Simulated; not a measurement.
# Er2Mg4, HSE06: a self-consistent calculation at fixed positions

Program: an electronic-structure code (development build), plane waves with its own PAW datasets. The cell is a known structure type with other elements put in, at an estimated volume. It was generated, and needn't be a real material.

## Input

Lengths are in Å, energies in eV and positions fractional. Keys for the starting density, mixing and convergence are left out.

```yaml
crystal:
  lattice:
    - [0.0, 3.77117, 3.77117]
    - [3.77117, 0.0, 3.77117]
    - [3.77117, 3.77117, 0.0]
  atoms:
    - { symbol: Er, position: [0.0, 0.0, 0.0] }
    - { symbol: Er, position: [0.25, 0.25, 0.25] }
    - { symbol: Mg, position: [0.625, 0.625, 0.625] }
    - { symbol: Mg, position: [0.125, 0.625, 0.625] }
    - { symbol: Mg, position: [0.625, 0.625, 0.125] }
    - { symbol: Mg, position: [0.625, 0.125, 0.625] }
kpoints:
  mp_grid: { grid: [3, 3, 3], shift: [0, 0, 0] }
magnetization:
  spin_polarized: false
scf:
  occupations: { method: fermi_dirac }
hamiltonian:
  pseudopotentials: { kind: paw }
  xc: hse06
basis:
  ecutwfc: 420
```

## Result

The hybrid ran on the mesh above. Its free energy and density were then corrected to a 4×4×4 mesh, by adding the change that a PBE run showed between the two meshes.

- Free energy: -31860.8559 eV per cell, -5310.1427 eV per atom (its zero depends on the PAW datasets)
- Valence electrons: 84
- Spin: not polarised

Electrons near each atom are the smooth valence density's integral over a sphere (radii in Å: Er 1.40, Mg 1.40). The spheres may overlap, only waves up to 11 Å⁻¹ are summed, and the values aren't ionic charges.

| Atom | Electrons |
|---|---|
| Er 1 | 20.31 |
| Er 2 | 20.31 |
| Mg 3 | 9.44 |
| Mg 4 | 9.44 |
| Mg 5 | 9.44 |
| Mg 6 | 9.44 |

Long-wave Fourier components of the smooth valence density, as its integral over the cell times exp(-iG·r), in electrons:

| h k l | d, Å | Re | Im |
|---|---|---|---|
| 0 0 1 | 4.355 | 5.96 | -5.96 |
| 0 1 0 | 4.355 | 5.96 | -5.96 |
| 1 0 0 | 4.355 | 5.96 | -5.96 |
| 1 1 1 | 4.355 | 5.96 | 5.96 |
| 0 1 -1 | 2.667 | 26.9 | 0.00 |
| 1 0 -1 | 2.667 | 26.9 | 0.00 |
| 1 1 2 | 2.667 | 26.9 | 0.00 |
| 1 -1 0 | 2.667 | 26.9 | 0.00 |
| 1 2 1 | 2.667 | 26.9 | 0.00 |
| 2 1 1 | 2.667 | 26.9 | 0.00 |
| 0 1 2 | 2.274 | 20.6 | 20.6 |
| 0 2 1 | 2.274 | 20.6 | 20.6 |
| 1 0 2 | 2.274 | 20.6 | 20.6 |
| 1 -1 1 | 2.274 | 20.6 | -20.6 |

This state isn't known to be the ground state.
